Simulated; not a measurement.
# Pb2Yb2Ti2O, PBE: a self-consistent calculation at fixed positions

Program: an electronic-structure code (development build), plane waves with its own PAW datasets. The cell is a known structure type with other elements put in, at an estimated volume. It was generated, and needn't be a real material.

## Input

Lengths are in Å, energies in eV and positions fractional. Keys for the starting density, mixing and convergence are left out.

```yaml
crystal:
  lattice:
    - [0.0, 4.275195, 0.0]
    - [4.275195, 0.0, 0.0]
    - [2.137597, 2.137597, -8.523378]
  atoms:
    - { symbol: Pb, position: [0.12149, 0.12149, 0.75702] }
    - { symbol: Pb, position: [0.87851, 0.87851, 0.24298] }
    - { symbol: Yb, position: [0.3188, 0.3188, 0.3624] }
    - { symbol: Yb, position: [0.6812, 0.6812, 0.6376] }
    - { symbol: Ti, position: [0.5, 0.0, 0.0] }
    - { symbol: Ti, position: [0.0, 0.5, 0.0] }
    - { symbol: O, position: [0.5, 0.5, 0.0] }
kpoints:
  mp_grid: { grid: [4, 4, 2], shift: [0.5, 0.5, 0.5] }
magnetization:
  spin_polarized: false
scf:
  occupations: { method: fermi_dirac }
  lower_state_search: "off"
hamiltonian:
  pseudopotentials: { kind: paw }
  xc: pbe
basis:
  ecutwfc: 420
```

## Result

- Free energy: -56973.8979 eV per cell, -8139.1283 eV per atom (its zero depends on the PAW datasets)
- Energy extrapolated to zero smearing: -56973.7612 eV per cell
- Valence electrons: 106
- k-points at the start of the run: 10
- Spin: not polarised

Electrons near each atom are the smooth valence density's integral over a sphere (radii in Å: Pb 1.40, Yb 1.40, Ti 1.40, O 0.95). The spheres may overlap, only waves up to 11 Å⁻¹ are summed, and the values aren't ionic charges.

| Atom | Electrons |
|---|---|
| Pb 1 | 12.30 |
| Pb 2 | 12.30 |
| Yb 3 | 22.00 |
| Yb 4 | 22.00 |
| Ti 5 | 10.91 |
| Ti 6 | 10.91 |
| O 7 | 5.65 |

Long-wave Fourier components of the smooth valence density, as its integral over the cell times exp(-iG·r), in electrons:

| h k l | d, Å | Re | Im |
|---|---|---|---|
| 0 0 1 | 8.523 | -0.14 | 0.00 |
| 0 0 2 | 4.262 | -2.90 | 0.00 |
| 0 1 0 | 4.147 | -6.82 | 0.00 |
| 0 1 1 | 4.147 | -6.81 | 0.00 |
| 1 0 0 | 4.147 | -6.82 | 0.00 |
| 1 0 1 | 4.147 | -6.81 | 0.00 |
| 0 1 2 | 3.416 | 18.0 | 0.00 |
| 1 0 2 | 3.416 | 18.0 | 0.00 |
| 0 1 -1 | 3.416 | 18.0 | 0.00 |
| 1 0 -1 | 3.416 | 18.0 | 0.00 |
| 1 1 1 | 3.023 | 37.9 | 0.00 |
| 1 -1 0 | 3.023 | 37.9 | 0.00 |
| 1 1 0 | 2.849 | -29.8 | 0.00 |
| 1 1 2 | 2.849 | -29.7 | 0.00 |

This state isn't known to be the ground state.
